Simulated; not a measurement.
# Ca8O8, PBE +U: a self-consistent calculation at fixed positions

Program: an electronic-structure code (development build), plane waves with its own PAW datasets. The cell is a crystal's, with a point defect. It was generated, and needn't be a real material.

## Input

Lengths are in Å, energies in eV and positions fractional. Keys for the starting density, mixing and convergence are left out.

```yaml
crystal:
  lattice:
    - [0.0, 4.77446755, 4.77446755]
    - [4.77446755, 0.0, 4.77446755]
    - [4.77446755, 4.77446755, 0.0]
  atoms:
    - { symbol: Ca, position: [0.0, 0.0, 0.0] }
    - { symbol: Ca, position: [0.011682533, 0.011682533, 0.488317467] }
    - { symbol: Ca, position: [0.011682533, 0.488317467, 0.011682533] }
    - { symbol: Ca, position: [0.011682533, 0.488317467, 0.488317467] }
    - { symbol: Ca, position: [0.488317467, 0.011682533, 0.011682533] }
    - { symbol: Ca, position: [0.488317467, 0.011682533, 0.488317467] }
    - { symbol: Ca, position: [0.488317467, 0.488317467, 0.011682533] }
    - { symbol: Ca, position: [0.5, 0.5, 0.5] }
    - { symbol: O, position: [0.25, 0.25, 0.25] }
    - { symbol: O, position: [0.25, 0.25, 0.75] }
    - { symbol: O, position: [0.25, 0.75, 0.25] }
    - { symbol: O, position: [0.25, 0.75, 0.75] }
    - { symbol: O, position: [0.75, 0.25, 0.25] }
    - { symbol: O, position: [0.75, 0.25, 0.75] }
    - { symbol: O, position: [0.75, 0.75, 0.25] }
    - { symbol: O, position: [0.75, 0.75, 0.75], spin: 1.0 }
kpoints:
  mp_grid: { grid: [3, 3, 3], shift: [0.0, 0.0, 0.0] }
magnetization:
  spin_polarized: true
scf:
  occupations: { method: fermi_dirac, width: 0.0144 }
hamiltonian:
  pseudopotentials: { kind: paw }
  xc: pbe
  hubbard:
    projectors: all-electron-ortho-atomic
    sites: [{ species: O, l: p, u_eff: 8.05 }]
basis:
  ecutwfc: 420
total_charge: 1
```

## Result

- Free energy: -19094.6552 eV per cell, -1193.4160 eV per atom (its zero depends on the PAW datasets)
- Energy extrapolated to zero smearing: -19094.6552 eV per cell
- Valence electrons: 127
- k-points at the start of the run: 14 (the crystal's symmetry wasn't imposed)
- Spin: collinear
- Total spin moment of the cell: about 1.0 μB

Electrons near each atom are the smooth valence density's integral over a sphere (radii in Å: Ca 1.40, O 0.95). The spheres may overlap, only waves up to 11 Å⁻¹ are summed, and the values aren't ionic charges. The spin moments are the program's own, from other spheres that don't overlap.

| Atom | Electrons | Spin moment, μB |
|---|---|---|
| Ca 1 | 8.61 | 0.00 |
| Ca 2 | 8.61 | 0.00 |
| Ca 3 | 8.61 | 0.00 |
| Ca 4 | 8.61 | 0.00 |
| Ca 5 | 8.61 | 0.00 |
| Ca 6 | 8.61 | 0.00 |
| Ca 7 | 8.61 | 0.00 |
| Ca 8 | 8.61 | 0.00 |
| O 9 | 5.85 | 0.00 |
| O 10 | 5.77 | 0.00 |
| O 11 | 5.77 | 0.01 |
| O 12 | 5.77 | 0.00 |
| O 13 | 5.77 | 0.00 |
| O 14 | 5.77 | 0.00 |
| O 15 | 5.77 | 0.00 |
| O 16 | 5.48 | 0.88 |

Long-wave Fourier components of the smooth valence density, as its integral over the cell times exp(-iG·r), in electrons:

| h k l | d, Å | Re | Im |
|---|---|---|---|
| 0 0 1 | 5.513 | 0.00 | -3.75 |
| 0 1 0 | 5.513 | 0.00 | -3.82 |
| 1 0 0 | 5.513 | 0.00 | -3.75 |
| 1 1 1 | 5.513 | 0.00 | 3.82 |
| 0 1 1 | 4.774 | 0.28 | 0.00 |
| 1 0 1 | 4.774 | 0.35 | 0.00 |
| 1 1 0 | 4.774 | 0.28 | 0.00 |
| 0 1 -1 | 3.376 | -0.06 | 0.00 |
| 1 0 -1 | 3.376 | 0.14 | 0.00 |
| 1 1 2 | 3.376 | -0.06 | 0.00 |
| 1 2 1 | 3.376 | -0.13 | 0.00 |
| 1 -1 0 | 3.376 | -0.06 | 0.00 |
| 2 1 1 | 3.376 | -0.06 | 0.00 |
| 0 1 2 | 2.879 | 0.00 | -0.64 |

This state isn't known to be the ground state.
